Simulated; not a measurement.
# Al3Tm2Si2, r2SCAN: a self-consistent calculation at fixed positions

Program: an electronic-structure code (development build), plane waves with its own PAW datasets. The cell is strained, with displaced atoms. It was generated, and needn't be a real material.

## Input

Lengths are in Å, energies in eV and positions fractional. Keys for the starting density, mixing and convergence are left out.

```yaml
crystal:
  lattice:
    - [-0.016106, 3.838208, 0.065145]
    - [5.097346, -1.939289, 0.055308]
    - [1.092261, -0.109511, -6.534747]
  atoms:
    - { symbol: Al, position: [0.993279, 0.98016, 0.986274] }
    - { symbol: Tm, position: [0.628836, 0.252952, 0.668635] }
    - { symbol: Tm, position: [0.323065, 0.738478, 0.343245] }
    - { symbol: Al, position: [0.321539, 0.599632, 0.862054] }
    - { symbol: Al, position: [0.717825, 0.42269, 0.149978] }
    - { symbol: Si, position: [0.173005, 0.182426, 0.36924] }
    - { symbol: Si, position: [0.882366, 0.796523, 0.641194] }
kpoints:
  mp_grid: { grid: [5, 4, 3], shift: [0.0, 0.5, 0.0] }
magnetization:
  spin_polarized: false
scf:
  occupations: { method: gaussian, width: 0.0633 }
  lower_state_search: standard
hamiltonian:
  pseudopotentials: { kind: paw }
  xc: r2scan
basis:
  ecutwfc: 500
```

## Result

- Free energy: -28745.1040 eV per cell, -4106.4434 eV per atom (its zero depends on the PAW datasets)
- Energy extrapolated to zero smearing: -28745.0719 eV per cell
- Valence electrons: 63
- k-points at the start of the run: 30
- Spin: not polarised

Electrons near each atom are the smooth valence density's integral over a sphere (radii in Å: Al 1.40, Tm 1.40, Si 1.40). The spheres may overlap, only waves up to 11 Å⁻¹ are summed, and the values aren't ionic charges.

| Atom | Electrons |
|---|---|
| Al 1 | 2.03 |
| Tm 2 | 21.08 |
| Tm 3 | 21.08 |
| Al 4 | 2.18 |
| Al 5 | 2.16 |
| Si 6 | 3.59 |
| Si 7 | 3.63 |

Long-wave Fourier components of the smooth valence density, as its integral over the cell times exp(-iG·r), in electrons:

| h k l | d, Å | Re | Im |
|---|---|---|---|
| 0 0 1 | 6.550 | -21.1 | 1.03 |
| 0 1 0 | 5.034 | -1.23 | 0.50 |
| 0 1 1 | 4.311 | 27.4 | 0.09 |
| 0 1 -1 | 3.734 | -26.7 | -1.65 |
| 1 -1 0 | 3.588 | -23.6 | -4.28 |
| 1 0 0 | 3.582 | -17.3 | -3.28 |
| 0 0 2 | 3.275 | -15.1 | 1.30 |
| 1 -1 -1 | 3.264 | -4.19 | -0.19 |
| 1 0 1 | 3.171 | -14.2 | -0.96 |
| 1 0 -1 | 3.114 | 31.6 | 6.06 |
| 1 -1 1 | 3.042 | 28.1 | 2.99 |
| 0 1 2 | 2.952 | -25.0 | 1.47 |
| 0 1 -2 | 2.577 | 25.0 | 2.43 |
| 1 -2 0 | 2.530 | 18.4 | 1.69 |

This state isn't known to be the ground state.
